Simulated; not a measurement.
# Ni2S2Co, PBEsol with spin-orbit coupling: a self-consistent calculation at fixed positions

Program: an electronic-structure code (development build), plane waves with its own PAW datasets. The cell is a crystal's, with a point defect. It was generated, and needn't be a real material.

## Input

Lengths are in Å, energies in eV and positions fractional. Keys for the starting density, mixing and convergence are left out.

```yaml
crystal:
  lattice:
    - [3.601252, 0.022243, 0.055817]
    - [-1.781362, 3.028901, -0.057716]
    - [0.0865, -0.053338, 5.612785]
  atoms:
    - { symbol: Ni, position: [0.977471, 0.988062, 0.998629], spin: 2, spin_axis: [0.01541, -0.0095, 0.99984] }
    - { symbol: Ni, position: [0.016031, 0.007952, 0.501586], spin: 2, spin_axis: [0.01541, -0.0095, 0.99984] }
    - { symbol: S, position: [0.350363, 0.657489, 0.256631] }
    - { symbol: S, position: [0.665918, 0.330052, 0.746267] }
    - { symbol: Co, position: [0.681961, 0.29132, 0.178901], spin: 3, spin_axis: [0.01541, -0.0095, 0.99984] }
kpoints:
  mp_grid: { grid: [6, 6, 3], shift: [0.5, 0.0, 0.5] }
magnetization:
  noncollinear: true
  spin_orbit: true
scf:
  occupations: { method: fermi_dirac, width: 0.0113 }
hamiltonian:
  pseudopotentials: { kind: paw_fr }
  xc: pbesol
basis:
  ecutwfc: 420
```

## Result

- Free energy: -18473.4618 eV per cell, -3694.6924 eV per atom (its zero depends on the PAW datasets)
- Energy extrapolated to zero smearing: -18473.4606 eV per cell
- Valence electrons: 65
- k-points at the start of the run: 108
- Spin: spinor wavefunctions
- Total spin moment of the cell: about (0.0, 0.0, 0.0) μB

Electrons near each atom are the smooth valence density's integral over a sphere (radii in Å: Ni 1.38, S 1.32, Co 1.39). The spheres may overlap, only waves up to 11 Å⁻¹ are summed, and the values aren't ionic charges. The spin moments are the program's own, under a smooth weight round each atom that overlaps its neighbours', so an atom can show some of a neighbour's spin and they needn't add up to the total.

| Atom | Electrons | Spin moment (x, y, z), μB |
|---|---|---|
| Ni 1 | 18.10 | 0.00, 0.00, 0.00 |
| Ni 2 | 17.63 | 0.01, -0.01, -0.01 |
| S 3 | 6.04 | 0.00, 0.00, 0.00 |
| S 4 | 5.36 | 0.00, 0.00, 0.00 |
| Co 5 | 18.02 | 0.00, 0.00, 0.00 |

Long-wave Fourier components of the smooth valence density, as its integral over the cell times exp(-iG·r), in electrons:

| h k l | d, Å | Re | Im |
|---|---|---|---|
| 0 0 1 | 5.610 | 6.37 | -13.6 |
| 1 0 0 | 3.115 | 19.2 | 12.4 |
| 1 -1 0 | 3.080 | 15.3 | -7.65 |
| 0 1 0 | 3.039 | 21.4 | -12.1 |
| 0 0 2 | 2.805 | 14.2 | -9.51 |
| 1 0 1 | 2.743 | 4.16 | 12.8 |
| 1 -1 1 | 2.742 | -7.00 | 6.47 |
| 1 0 -1 | 2.704 | -8.44 | 3.00 |
| 0 1 -1 | 2.695 | 5.61 | -6.48 |
| 1 -1 -1 | 2.659 | -0.75 | -9.90 |
| 0 1 1 | 2.651 | -8.11 | -0.30 |
| 1 -1 2 | 2.113 | 22.6 | 10.1 |
| 1 0 2 | 2.102 | 32.5 | -2.14 |
| 0 1 -2 | 2.082 | 31.8 | 4.41 |

This state isn't known to be the ground state.
